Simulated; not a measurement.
# CuO4Gd2, a composed functional: a self-consistent calculation at fixed positions

Program: an electronic-structure code (development build), plane waves with its own PAW datasets. The cell matches entry 2020198 of the Crystallography Open Database, at 0.986 times its volume per atom.

## Input

Lengths are in Å, energies in eV and positions fractional. Keys for the starting density, mixing and convergence are left out.

```yaml
crystal:
  lattice:
    - [-1.93676572, 1.93676572, 5.91081789]
    - [1.93676572, -1.93676572, 5.91081789]
    - [1.93676572, 1.93676572, -5.91081789]
  atoms:
    - { symbol: Cu, position: [0.0, 0.0, 0.0] }
    - { symbol: O, position: [0.5, 0.0, 0.5] }
    - { symbol: O, position: [0.0, 0.5, 0.5] }
    - { symbol: O, position: [0.75, 0.25, 0.5] }
    - { symbol: O, position: [0.25, 0.75, 0.5] }
    - { symbol: Gd, position: [0.34916, 0.34916, 0.0] }
    - { symbol: Gd, position: [0.65084, 0.65084, 0.0] }
kpoints:
  mp_grid: { grid: [5, 5, 7], shift: [0.5, 0.5, 0.0] }
magnetization:
  spin_polarized: false
scf:
  occupations: { method: gaussian, width: 0.1728 }
  lower_state_search: "off"
hamiltonian:
  pseudopotentials: { kind: paw }
  xc: { exchange: { b88: 0.44, rpw86: 0.56 }, correlation: pbe }
basis:
  ecutwfc: 420
```

## Result

- Free energy: -27684.4218 eV per cell, -3954.9174 eV per atom (its zero depends on the PAW datasets)
- Energy extrapolated to zero smearing: -27684.1836 eV per cell
- Valence electrons: 79
- k-points at the start of the run: 54
- Spin: not polarised

Electrons near each atom are the smooth valence density's integral over a sphere (radii in Å: Cu 1.40, O 0.95, Gd 1.40). The spheres may overlap, only waves up to 11 Å⁻¹ are summed, and the values aren't ionic charges.

| Atom | Electrons |
|---|---|
| Cu 1 | 19.21 |
| O 2 | 5.66 |
| O 3 | 5.66 |
| O 4 | 5.71 |
| O 5 | 5.71 |
| Gd 6 | 15.94 |
| Gd 7 | 15.94 |

Long-wave Fourier components of the smooth valence density, as its integral over the cell times exp(-iG·r), in electrons:

| h k l | d, Å | Re | Im |
|---|---|---|---|
| 1 1 -1 | 5.911 | 7.73 | 0.00 |
| 0 1 0 | 3.681 | 1.37 | 0.00 |
| 0 1 -1 | 3.681 | 1.37 | 0.00 |
| 1 0 0 | 3.681 | 1.37 | 0.00 |
| 1 0 -1 | 3.681 | 1.37 | 0.00 |
| 2 2 -2 | 2.955 | 15.8 | 0.00 |
| 1 2 -2 | 2.762 | 32.6 | 0.00 |
| 1 2 -1 | 2.762 | 32.6 | 0.00 |
| 2 1 -2 | 2.762 | 32.6 | 0.00 |
| 2 1 -1 | 2.762 | 32.6 | 0.00 |
| 1 -1 0 | 2.739 | 16.2 | 0.00 |
| 0 0 1 | 2.739 | 16.2 | 0.00 |
| 1 1 -2 | 2.485 | 7.70 | 0.00 |
| 2 0 -1 | 2.485 | 7.70 | 0.00 |

A later search on this cell and these settings reached a state 2.1 meV per atom lower, so the state above isn't the ground state.
